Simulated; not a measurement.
# Na4Cd2Si2O8, r2SCAN: a self-consistent calculation at fixed positions

Program: an electronic-structure code (development build), plane waves with its own PAW datasets. The cell is a known structure type with other elements put in, at an estimated volume. It was generated, and needn't be a real material.

## Input

Lengths are in Å, energies in eV and positions fractional. Keys for the starting density, mixing and convergence are left out.

```yaml
crystal:
  lattice:
    - [7.295017, 0.0, 0.0]
    - [0.0, 5.653118, 0.0]
    - [-0.009508, 0.0, 5.445273]
  atoms:
    - { symbol: Na, position: [0.746, 0.695, 0.997] }
    - { symbol: Na, position: [0.246, 0.305, 0.497] }
    - { symbol: Na, position: [0.505, 0.177, 0.997] }
    - { symbol: Na, position: [0.005, 0.823, 0.497] }
    - { symbol: Cd, position: [0.003, 0.192, 0.999] }
    - { symbol: Cd, position: [0.503, 0.808, 0.499] }
    - { symbol: Si, position: [0.245, 0.688, 0.0] }
    - { symbol: Si, position: [0.745, 0.312, 0.5] }
    - { symbol: O, position: [0.724, 0.601, 0.435] }
    - { symbol: O, position: [0.224, 0.399, 0.935] }
    - { symbol: O, position: [0.556, 0.154, 0.437] }
    - { symbol: O, position: [0.056, 0.846, 0.937] }
    - { symbol: O, position: [0.935, 0.221, 0.359] }
    - { symbol: O, position: [0.435, 0.779, 0.859] }
    - { symbol: O, position: [0.286, 0.689, 0.302] }
    - { symbol: O, position: [0.786, 0.311, 0.802] }
kpoints:
  mp_grid: { grid: [3, 3, 4], shift: [0.0, 0.5, 0.5] }
magnetization:
  spin_polarized: false
scf:
  occupations: { method: fermi_dirac }
  lower_state_search: "off"
hamiltonian:
  pseudopotentials: { kind: paw }
  xc: r2scan
basis:
  ecutwfc: 500
```

## Result

- Free energy: -28330.4124 eV per cell, -1770.6508 eV per atom (its zero depends on the PAW datasets)
- Energy extrapolated to zero smearing: -28330.4124 eV per cell
- Valence electrons: 132
- k-points at the start of the run: 12
- Spin: not polarised

Electrons near each atom are the smooth valence density's integral over a sphere (radii in Å: Na 1.40, Cd 1.40, Si 1.40, O 0.95). The spheres may overlap, only waves up to 11 Å⁻¹ are summed, and the values aren't ionic charges.

| Atom | Electrons |
|---|---|
| Na 1 | 8.28 |
| Na 2 | 8.28 |
| Na 3 | 8.30 |
| Na 4 | 8.30 |
| Cd 5 | 19.29 |
| Cd 6 | 19.29 |
| Si 7 | 6.52 |
| Si 8 | 6.52 |
| O 9 | 5.84 |
| O 10 | 5.84 |
| O 11 | 5.84 |
| O 12 | 5.84 |
| O 13 | 5.85 |
| O 14 | 5.85 |
| O 15 | 5.85 |
| O 16 | 5.85 |

Long-wave Fourier components of the smooth valence density, as its integral over the cell times exp(-iG·r), in electrons:

| h k l | d, Å | Re | Im |
|---|---|---|---|
| 0 1 0 | 5.653 | 7.14 | 0.00 |
| 1 1 0 | 4.468 | 0.11 | -21.9 |
| 1 -1 0 | 4.468 | -0.11 | 21.9 |
| 1 0 -1 | 4.367 | 23.8 | -0.67 |
| 1 0 1 | 4.360 | 21.2 | -2.42 |
| 0 1 1 | 3.922 | 0.61 | -19.8 |
| 0 1 -1 | 3.922 | -0.61 | -19.8 |
| 2 0 0 | 3.647 | 23.2 | -0.83 |
| 1 1 -1 | 3.456 | 4.94 | 0.62 |
| 1 -1 -1 | 3.456 | 4.94 | 0.62 |
| 1 1 1 | 3.453 | 8.39 | -0.63 |
| 1 -1 1 | 3.453 | 8.39 | -0.63 |
| 2 1 0 | 3.065 | 36.5 | -1.78 |
| 2 -1 0 | 3.065 | 36.5 | -1.78 |

This state isn't known to be the ground state.
